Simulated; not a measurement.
# In2Te4Ag2, PBE: a self-consistent calculation at fixed positions

Program: an electronic-structure code (development build), plane waves with its own PAW datasets. The cell is a crystal's, with a point defect. It was generated, and needn't be a real material.

## Input

Lengths are in Å, energies in eV and positions fractional. Keys for the starting density, mixing and convergence are left out.

```yaml
crystal:
  lattice:
    - [-0.049922, 6.1866, -0.058637]
    - [6.397404, -0.049922, 0.002524]
    - [3.171266, 3.125822, -6.083043]
  atoms:
    - { symbol: In, position: [0.354239, 0.362846, 0.753599] }
    - { symbol: Te, position: [0.650942, 0.147867, 0.222469] }
    - { symbol: Te, position: [0.871854, 0.869342, 0.767384] }
    - { symbol: Te, position: [0.127065, 0.622802, 0.239077] }
    - { symbol: Te, position: [0.492093, 0.482007, 0.992453] }
    - { symbol: In, position: [0.290099, 0.766831, 0.449126] }
    - { symbol: Ag, position: [0.97257, 0.986519, 0.994815] }
    - { symbol: Ag, position: [0.734513, 0.275101, 0.489088] }
kpoints:
  mp_grid: { grid: [4, 3, 3], shift: [0.5, 0.0, 0.5] }
magnetization:
  spin_polarized: false
scf:
  occupations: { method: fermi_dirac }
  lower_state_search: "off"
hamiltonian:
  pseudopotentials: { kind: paw }
  xc: pbe
basis:
  ecutwfc: 420
```

## Result

- Free energy: -54293.4982 eV per cell, -6786.6873 eV per atom (its zero depends on the PAW datasets)
- Energy extrapolated to zero smearing: -54293.4457 eV per cell
- Valence electrons: 128
- k-points at the start of the run: 18
- Spin: not polarised

Electrons near each atom are the smooth valence density's integral over a sphere (radii in Å: In 1.40, Te 1.40, Ag 1.40). The spheres may overlap, only waves up to 11 Å⁻¹ are summed, and the values aren't ionic charges.

| Atom | Electrons |
|---|---|
| In 1 | 11.60 |
| Te 2 | 14.29 |
| Te 3 | 14.23 |
| Te 4 | 14.26 |
| Te 5 | 14.27 |
| In 6 | 11.58 |
| Ag 7 | 18.33 |
| Ag 8 | 18.14 |

Long-wave Fourier components of the smooth valence density, as its integral over the cell times exp(-iG·r), in electrons:

| h k l | d, Å | Re | Im |
|---|---|---|---|
| 0 0 1 | 6.054 | 8.16 | -5.78 |
| 0 1 0 | 5.657 | 2.42 | -5.66 |
| 0 1 1 | 5.655 | 6.07 | 9.35 |
| 1 0 1 | 5.551 | 5.45 | -0.57 |
| 1 0 0 | 5.466 | 3.10 | 10.7 |
| 1 -1 0 | 4.482 | 0.48 | -1.02 |
| 1 1 1 | 4.412 | 3.75 | 5.27 |
| 1 -1 1 | 3.627 | 45.9 | 48.5 |
| 1 1 2 | 3.588 | 47.7 | -30.0 |
| 1 -1 -1 | 3.578 | 44.9 | -42.3 |
| 1 1 0 | 3.543 | 46.9 | 41.4 |
| 0 1 -1 | 3.414 | 6.53 | 2.59 |
| 0 1 2 | 3.413 | -4.17 | -6.80 |
| 1 0 2 | 3.410 | 0.10 | 8.53 |

This state isn't known to be the ground state.
